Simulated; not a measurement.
# Sr2F4Ge3V3Rh3, PBE: a self-consistent calculation at fixed positions

Program: an electronic-structure code (development build), plane waves with its own PAW datasets. The cell is a stack of two films. It was generated, and needn't be a real material.

## Input

Lengths are in Å, energies in eV and positions fractional. Keys for the starting density, mixing and convergence are left out.

```yaml
crystal:
  lattice:
    - [3.927069, 0.023009, 0.027791]
    - [1.983461, 3.35599, 0.001868]
    - [0.117915, -0.058927, 16.444522]
  atoms:
    - { symbol: Sr, position: [0.358304, 0.302056, 0.08235] }
    - { symbol: Sr, position: [0.650965, 0.591779, 0.292728] }
    - { symbol: F, position: [0.642764, 0.632392, 0.159059] }
    - { symbol: F, position: [0.062323, 0.943182, 0.32812] }
    - { symbol: F, position: [0.061172, 0.985636, 0.048352] }
    - { symbol: F, position: [0.270103, 0.248929, 0.24795] }
    - { symbol: Ge, position: [0.953621, 0.572224, 0.499034] }
    - { symbol: Ge, position: [0.324507, 0.820373, 0.667694] }
    - { symbol: Ge, position: [0.698273, 0.08376, 0.874033] }
    - { symbol: V, position: [0.649871, 0.170737, 0.442549] }
    - { symbol: V, position: [0.950598, 0.475476, 0.632378] }
    - { symbol: V, position: [0.301843, 0.807141, 0.819104] }
    - { symbol: Rh, position: [0.359775, 0.817612, 0.538647] }
    - { symbol: Rh, position: [0.677946, 0.186555, 0.735295] }
    - { symbol: Rh, position: [0.064208, 0.480289, 0.936326] }
kpoints:
  mp_grid: { grid: [5, 5, 2], shift: [0.5, 0.5, 0.5] }
magnetization:
  spin_polarized: false
scf:
  occupations: { method: fermi_dirac }
  lower_state_search: "off"
hamiltonian:
  pseudopotentials: { kind: paw }
  xc: pbe
basis:
  ecutwfc: 420
```

## Result

- Free energy: -51154.6718 eV per cell, -3410.3115 eV per atom (its zero depends on the PAW datasets)
- Energy extrapolated to zero smearing: -51154.4477 eV per cell
- Valence electrons: 180
- k-points at the start of the run: 25
- Spin: not polarised

Electrons near each atom are the smooth valence density's integral over a sphere (radii in Å: Sr 1.40, F 0.96, Ge 1.40, V 1.40, Rh 1.40). The spheres may overlap, only waves up to 11 Å⁻¹ are summed, and the values aren't ionic charges.

| Atom | Electrons |
|---|---|
| Sr 1 | 8.27 |
| Sr 2 | 8.48 |
| F 3 | 6.75 |
| F 4 | 6.78 |
| F 5 | 6.76 |
| F 6 | 6.78 |
| Ge 7 | 14.31 |
| Ge 8 | 14.34 |
| Ge 9 | 13.87 |
| V 10 | 12.32 |
| V 11 | 12.90 |
| V 12 | 12.54 |
| Rh 13 | 17.17 |
| Rh 14 | 16.72 |
| Rh 15 | 16.41 |

Long-wave Fourier components of the smooth valence density, as its integral over the cell times exp(-iG·r), in electrons:

| h k l | d, Å | Re | Im |
|---|---|---|---|
| 0 0 1 | 16.443 | -15.4 | 30.3 |
| 0 0 2 | 8.222 | 5.00 | 0.55 |
| 0 0 3 | 5.481 | -8.33 | 10.3 |
| 0 0 4 | 4.111 | 5.71 | 1.25 |
| 1 1 0 | 3.404 | 4.56 | -4.40 |
| 1 0 0 | 3.369 | 0.53 | -3.56 |
| 0 1 0 | 3.344 | 1.36 | 5.23 |
| 1 1 1 | 3.339 | -7.60 | 26.8 |
| 1 1 -1 | 3.328 | 1.12 | 3.77 |
| 1 0 1 | 3.311 | 4.44 | -5.06 |
| 1 0 -1 | 3.290 | 3.82 | -2.21 |
| 0 0 5 | 3.289 | -33.5 | -11.6 |
| 0 1 -1 | 3.282 | 6.43 | -22.6 |
| 0 1 1 | 3.272 | -3.41 | -6.83 |

This state isn't known to be the ground state.
